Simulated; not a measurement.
# Ag4SnYbKAuF6, PBE: a self-consistent calculation at fixed positions

Program: an electronic-structure code (development build), plane waves with its own PAW datasets. The cell is a stack of two films. It was generated, and needn't be a real material.

## Input

Lengths are in Å, energies in eV and positions fractional. Keys for the starting density, mixing and convergence are left out.

```yaml
crystal:
  lattice:
    - [5.323199, -0.059503, -0.049236]
    - [-1.693185, -4.927859, -0.04369]
    - [-0.098121, 0.128959, 10.303552]
  atoms:
    - { symbol: Ag, position: [0.487834, 0.74721, 0.354671] }
    - { symbol: Ag, position: [0.998608, 0.243183, 0.34624] }
    - { symbol: Ag, position: [0.476017, 0.197055, 0.362984] }
    - { symbol: Ag, position: [0.299672, 0.387856, 0.140461] }
    - { symbol: Sn, position: [0.638033, 0.084752, 0.071401] }
    - { symbol: Yb, position: [0.966377, 0.736284, 0.203355] }
    - { symbol: K, position: [0.567077, 0.469029, 0.906725] }
    - { symbol: Au, position: [0.131004, 0.028785, 0.677464] }
    - { symbol: F, position: [0.399709, 0.957321, 0.804684] }
    - { symbol: F, position: [0.092914, 0.295367, 0.790971] }
    - { symbol: F, position: [0.456892, 0.327856, 0.64538] }
    - { symbol: F, position: [0.250977, 0.803255, 0.541914] }
    - { symbol: F, position: [0.909569, 0.124108, 0.539702] }
    - { symbol: F, position: [0.864899, 0.763337, 0.706725] }
kpoints:
  mp_grid: { grid: [4, 4, 2], shift: [0.0, 0.0, 0.0] }
magnetization:
  spin_polarized: false
scf:
  occupations: { method: fermi_dirac }
  lower_state_search: "off"
hamiltonian:
  pseudopotentials: { kind: paw }
  xc: pbe
basis:
  ecutwfc: 420
```

## Result

- Free energy: -69709.7984 eV per cell, -4979.2713 eV per atom (its zero depends on the PAW datasets)
- Energy extrapolated to zero smearing: -69709.6841 eV per cell
- Valence electrons: 184
- k-points at the start of the run: 20
- Spin: not polarised

Electrons near each atom are the smooth valence density's integral over a sphere (radii in Å: Ag 1.40, Sn 1.40, Yb 1.40, K 1.40, Au 1.40, F 0.96). The spheres may overlap, only waves up to 11 Å⁻¹ are summed, and the values aren't ionic charges.

| Atom | Electrons |
|---|---|
| Ag 1 | 18.14 |
| Ag 2 | 18.18 |
| Ag 3 | 18.19 |
| Ag 4 | 18.11 |
| Sn 5 | 12.17 |
| Yb 6 | 22.01 |
| K 7 | 7.94 |
| Au 8 | 19.07 |
| F 9 | 6.65 |
| F 10 | 6.73 |
| F 11 | 6.67 |
| F 12 | 6.65 |
| F 13 | 6.70 |
| F 14 | 6.93 |

Long-wave Fourier components of the smooth valence density, as its integral over the cell times exp(-iG·r), in electrons:

| h k l | d, Å | Re | Im |
|---|---|---|---|
| 0 0 1 | 10.300 | -19.6 | -35.5 |
| 0 0 2 | 5.150 | -39.2 | -3.83 |
| 1 0 0 | 5.052 | -0.77 | -21.9 |
| 0 1 0 | 4.945 | 18.0 | -17.5 |
| 1 0 -1 | 4.583 | -11.5 | 2.80 |
| 0 1 -1 | 4.501 | -20.3 | -13.2 |
| 1 0 1 | 4.491 | 0.71 | 14.5 |
| 0 1 1 | 4.416 | -15.8 | 18.4 |
| 1 -1 0 | 4.269 | 20.0 | -4.76 |
| 1 -1 -1 | 3.945 | -13.7 | -14.4 |
| 1 -1 1 | 3.943 | 14.9 | 6.07 |
| 1 0 -2 | 3.654 | -13.6 | 37.7 |
| 0 1 -2 | 3.611 | -9.62 | -7.48 |
| 1 0 2 | 3.561 | -31.3 | -15.2 |

This state isn't known to be the ground state.
